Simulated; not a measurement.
# F6TiRb2K, r2SCAN: a self-consistent calculation at fixed positions

Program: an electronic-structure code (development build), plane waves with its own PAW datasets. The cell is strained, with displaced atoms. It was generated, and needn't be a real material.

## Input

Lengths are in Å, energies in eV and positions fractional. Keys for the starting density, mixing and convergence are left out.

```yaml
crystal:
  lattice:
    - [-0.296954, 4.572432, 4.330371]
    - [4.367487, -0.024194, 4.057612]
    - [4.350569, 4.282755, -0.007277]
  atoms:
    - { symbol: F, position: [0.778008, 0.198727, 0.227169] }
    - { symbol: F, position: [0.212504, 0.754972, 0.23693] }
    - { symbol: F, position: [0.284628, 0.733299, 0.780578] }
    - { symbol: F, position: [0.741451, 0.209538, 0.781479] }
    - { symbol: F, position: [0.223563, 0.211615, 0.762465] }
    - { symbol: F, position: [0.767614, 0.781292, 0.209068] }
    - { symbol: Ti, position: [0.045925, 0.96029, 0.988618] }
    - { symbol: Rb, position: [0.255146, 0.262062, 0.254361] }
    - { symbol: Rb, position: [0.765811, 0.715569, 0.775258] }
    - { symbol: K, position: [0.551982, 0.500758, 0.475627] }
kpoints:
  mp_grid: { grid: [4, 4, 4], shift: [0.0, 0.0, 0.0] }
magnetization:
  spin_polarized: false
scf:
  occupations: { method: fermi_dirac, width: 0.0335 }
  lower_state_search: "off"
hamiltonian:
  pseudopotentials: { kind: paw }
  xc: r2scan
basis:
  ecutwfc: 500
```

## Result

- Free energy: -15474.9098 eV per cell, -1547.4910 eV per atom (its zero depends on the PAW datasets)
- Energy extrapolated to zero smearing: -15474.8852 eV per cell
- Valence electrons: 81
- k-points at the start of the run: 36
- Spin: not polarised

Electrons near each atom are the smooth valence density's integral over a sphere (radii in Å: F 0.96, Ti 1.40, Rb 1.40, K 1.40). The spheres may overlap, only waves up to 11 Å⁻¹ are summed, and the values aren't ionic charges.

| Atom | Electrons |
|---|---|
| F 1 | 6.72 |
| F 2 | 6.78 |
| F 3 | 6.75 |
| F 4 | 6.73 |
| F 5 | 6.79 |
| F 6 | 6.79 |
| Ti 7 | 11.81 |
| Rb 8 | 7.46 |
| Rb 9 | 7.46 |
| K 10 | 8.15 |

Long-wave Fourier components of the smooth valence density, as the integral over the cell of the density times exp(-iG·r), in electrons:

| h k l | d, Å | Re | Im |
|---|---|---|---|
| 1 0 0 | 5.381 | 5.64 | 0.00 |
| 0 1 0 | 4.943 | 6.36 | 2.70 |
| 0 0 1 | 4.936 | 9.51 | -0.43 |
| 1 1 1 | 4.929 | 10.5 | 2.09 |
| 0 1 1 | 4.493 | 16.5 | 3.89 |
| 1 0 1 | 4.426 | 16.0 | -3.51 |
| 1 1 0 | 4.186 | 16.5 | 0.37 |
| 1 -1 0 | 3.264 | 10.4 | -2.56 |
| 1 0 -1 | 3.161 | 9.88 | 0.06 |
| 2 1 1 | 3.134 | 10.0 | -13.6 |
| 1 1 2 | 3.052 | 10.8 | 0.43 |
| 1 2 1 | 2.973 | 10.5 | 0.61 |
| 0 1 -1 | 2.957 | 10.0 | 3.27 |
| 1 -1 -1 | 2.806 | -0.12 | -0.66 |

This state isn't known to be the ground state.
